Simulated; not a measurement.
# Be2Sm2P2, LDA: a self-consistent calculation at fixed positions

Program: an electronic-structure code (development build), plane waves with its own PAW datasets. The cell is a known structure type with other elements put in, at an estimated volume. It was generated, and needn't be a real material.

## Input

Lengths are in Å, energies in eV and positions fractional. Keys for the starting density, mixing and convergence are left out.

```yaml
crystal:
  lattice:
    - [4.11249, 0.0, 0.0]
    - [0.0, 4.11249, 0.0]
    - [0.0, 0.0, 6.858319]
  atoms:
    - { symbol: Be, position: [0.0, 0.0, 0.0] }
    - { symbol: Be, position: [0.5, 0.5, 0.0] }
    - { symbol: Sm, position: [0.5, 0.0, 0.659] }
    - { symbol: Sm, position: [0.0, 0.5, 0.341] }
    - { symbol: P, position: [0.5, 0.0, 0.219] }
    - { symbol: P, position: [0.0, 0.5, 0.781] }
kpoints:
  mp_grid: { grid: [5, 5, 3], shift: [0.5, 0.5, 0.5] }
magnetization:
  spin_polarized: false
scf:
  occupations: { method: fermi_dirac }
  lower_state_search: "off"
hamiltonian:
  pseudopotentials: { kind: paw }
  xc: lda
basis:
  ecutwfc: 420
```

## Result

- Free energy: -17720.0007 eV per cell, -2953.3334 eV per atom (its zero depends on the PAW datasets)
- Energy extrapolated to zero smearing: -17719.2235 eV per cell
- Valence electrons: 46
- k-points at the start of the run: 12
- Spin: not polarised

Electrons near each atom are the smooth valence density's integral over a sphere (radii in Å: Be 1.31, Sm 1.40, P 1.39). The spheres may overlap, only waves up to 11 Å⁻¹ are summed, and the values aren't ionic charges.

| Atom | Electrons |
|---|---|
| Be 1 | 1.57 |
| Be 2 | 1.57 |
| Sm 3 | 13.77 |
| Sm 4 | 13.77 |
| P 5 | 4.44 |
| P 6 | 4.44 |

Long-wave Fourier components of the smooth valence density, as its integral over the cell times exp(-iG·r), in electrons:

| h k l | d, Å | Re | Im |
|---|---|---|---|
| 0 0 1 | 6.858 | -10.4 | 0.00 |
| 0 1 1 | 3.527 | 0.00 | 12.1 |
| 0 1 -1 | 3.527 | 0.00 | -12.1 |
| 1 0 1 | 3.527 | 0.00 | -12.1 |
| 1 0 -1 | 3.527 | 0.00 | 12.1 |
| 0 0 2 | 3.429 | -11.0 | 0.00 |
| 1 1 0 | 2.908 | -19.1 | 0.00 |
| 1 -1 0 | 2.908 | -19.1 | 0.00 |
| 1 1 1 | 2.677 | 8.46 | 0.00 |
| 1 1 -1 | 2.677 | 8.46 | 0.00 |
| 1 -1 1 | 2.677 | 8.46 | 0.00 |
| 1 -1 -1 | 2.677 | 8.46 | 0.00 |
| 0 1 2 | 2.634 | 0.00 | -14.7 |
| 0 1 -2 | 2.634 | 0.00 | 14.7 |

This state isn't known to be the ground state.
